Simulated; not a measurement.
# Pr2Ir4, PBE: a self-consistent calculation at fixed positions

Program: an electronic-structure code (development build), plane waves with its own PAW datasets. The cell matches entry 1523725 of the Crystallography Open Database, at 1.042 times its volume per atom.

## Input

Lengths are in Å, energies in eV and positions fractional. Keys for the starting density, mixing and convergence are left out.

```yaml
crystal:
  lattice:
    - [0.0, 3.862505, 3.862505]
    - [3.862505, 0.0, 3.862505]
    - [3.862505, 3.862505, 0.0]
  atoms:
    - { symbol: Pr, position: [0.0, 0.0, 0.0] }
    - { symbol: Pr, position: [0.25, 0.25, 0.25] }
    - { symbol: Ir, position: [0.625, 0.625, 0.625] }
    - { symbol: Ir, position: [0.125, 0.625, 0.625] }
    - { symbol: Ir, position: [0.625, 0.625, 0.125] }
    - { symbol: Ir, position: [0.625, 0.125, 0.625] }
kpoints:
  mp_grid: { grid: [4, 4, 4], shift: [0.0, 0.0, 0.0] }
magnetization:
  spin_polarized: false
scf:
  occupations: { method: fermi_dirac }
  lower_state_search: "off"
hamiltonian:
  pseudopotentials: { kind: paw }
  xc: pbe
basis:
  ecutwfc: 420
```

## Result

- Free energy: -61614.1435 eV per cell, -10269.0239 eV per atom (its zero depends on the PAW datasets)
- Energy extrapolated to zero smearing: -61613.7855 eV per cell
- Valence electrons: 94
- k-points at the start of the run: 8
- Spin: not polarised

Electrons near each atom are the smooth valence density's integral over a sphere (radii in Å: Pr 1.40, Ir 1.40). The spheres may overlap, only waves up to 11 Å⁻¹ are summed, and the values aren't ionic charges.

| Atom | Electrons |
|---|---|
| Pr 1 | 10.50 |
| Pr 2 | 10.50 |
| Ir 3 | 15.99 |
| Ir 4 | 15.99 |
| Ir 5 | 15.99 |
| Ir 6 | 15.99 |

Long-wave Fourier components of the smooth valence density, as its integral over the cell times exp(-iG·r), in electrons:

| h k l | d, Å | Re | Im |
|---|---|---|---|
| 0 0 1 | 4.460 | -10.1 | 10.1 |
| 0 1 0 | 4.460 | -10.1 | 10.1 |
| 1 0 0 | 4.460 | -10.1 | 10.1 |
| 1 1 1 | 4.460 | -10.1 | -10.1 |
| 0 1 -1 | 2.731 | 9.45 | 0.00 |
| 1 0 -1 | 2.731 | 9.45 | 0.00 |
| 1 1 2 | 2.731 | 9.45 | 0.00 |
| 1 2 1 | 2.731 | 9.45 | 0.00 |
| 1 -1 0 | 2.731 | 9.45 | 0.00 |
| 2 1 1 | 2.731 | 9.45 | 0.00 |
| 1 1 -1 | 2.329 | 13.9 | -13.9 |
| 1 2 0 | 2.329 | 13.9 | 13.9 |
| 1 2 2 | 2.329 | 13.9 | -13.9 |
| 2 1 0 | 2.329 | 13.9 | 13.9 |

This state isn't known to be the ground state.
